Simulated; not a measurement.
# LuS2Rb, PBE: a self-consistent calculation at fixed positions

Program: an electronic-structure code (development build), plane waves with its own PAW datasets. The cell is strained, with displaced atoms. It was generated, and needn't be a real material.

## Input

Lengths are in Å, energies in eV and positions fractional. Keys for the starting density, mixing and convergence are left out.

```yaml
crystal:
  lattice:
    - [2.00863, 3.430433, -0.005904]
    - [-1.947648, 3.395225, -0.00247]
    - [-0.026877, -2.284441, 7.592462]
  atoms:
    - { symbol: Lu, position: [0.490845, 0.513116, 0.499803] }
    - { symbol: S, position: [0.224537, 0.217312, 0.686875] }
    - { symbol: S, position: [0.782763, 0.765853, 0.295584] }
    - { symbol: Rb, position: [0.996438, 0.003608, 0.999097] }
kpoints:
  mp_grid: { grid: [5, 5, 3], shift: [0.0, 0.5, 0.0] }
magnetization:
  spin_polarized: false
scf:
  occupations: { method: fermi_dirac, width: 0.0414 }
  lower_state_search: "off"
hamiltonian:
  pseudopotentials: { kind: paw }
  xc: pbe
basis:
  ecutwfc: 420
```

## Result

- Free energy: -19811.0996 eV per cell, -4952.7749 eV per atom (its zero depends on the PAW datasets)
- Energy extrapolated to zero smearing: -19811.0996 eV per cell
- Valence electrons: 46
- k-points at the start of the run: 38
- Spin: not polarised

Electrons near each atom are the smooth valence density's integral over a sphere (radii in Å: Lu 1.40, S 1.32, Rb 1.40). The spheres may overlap, only waves up to 11 Å⁻¹ are summed, and the values aren't ionic charges.

| Atom | Electrons |
|---|---|
| Lu 1 | 22.83 |
| S 2 | 5.44 |
| S 3 | 5.40 |
| Rb 4 | 7.50 |

Long-wave Fourier components of the smooth valence density, as its integral over the cell times exp(-iG·r), in electrons:

| h k l | d, Å | Re | Im |
|---|---|---|---|
| 0 0 1 | 7.590 | -19.1 | -0.21 |
| 0 0 2 | 3.795 | 18.8 | -0.53 |
| 1 0 0 | 3.409 | -12.2 | -0.98 |
| 1 1 -1 | 3.376 | -13.4 | 0.45 |
| 0 1 0 | 3.359 | -12.4 | 1.45 |
| 1 0 -1 | 3.304 | 16.5 | 1.59 |
| 1 1 0 | 3.267 | 16.8 | -0.62 |
| 0 1 -1 | 3.254 | 16.4 | -1.63 |
| 1 0 1 | 2.946 | 25.6 | 1.26 |
| 1 1 -2 | 2.930 | 25.9 | -0.91 |
| 0 1 1 | 2.917 | 25.3 | -0.93 |
| 1 0 -2 | 2.753 | -10.4 | -1.16 |
| 1 1 1 | 2.728 | -9.76 | 0.65 |
| 0 1 -2 | 2.722 | -10.2 | 1.13 |

This state isn't known to be the ground state.
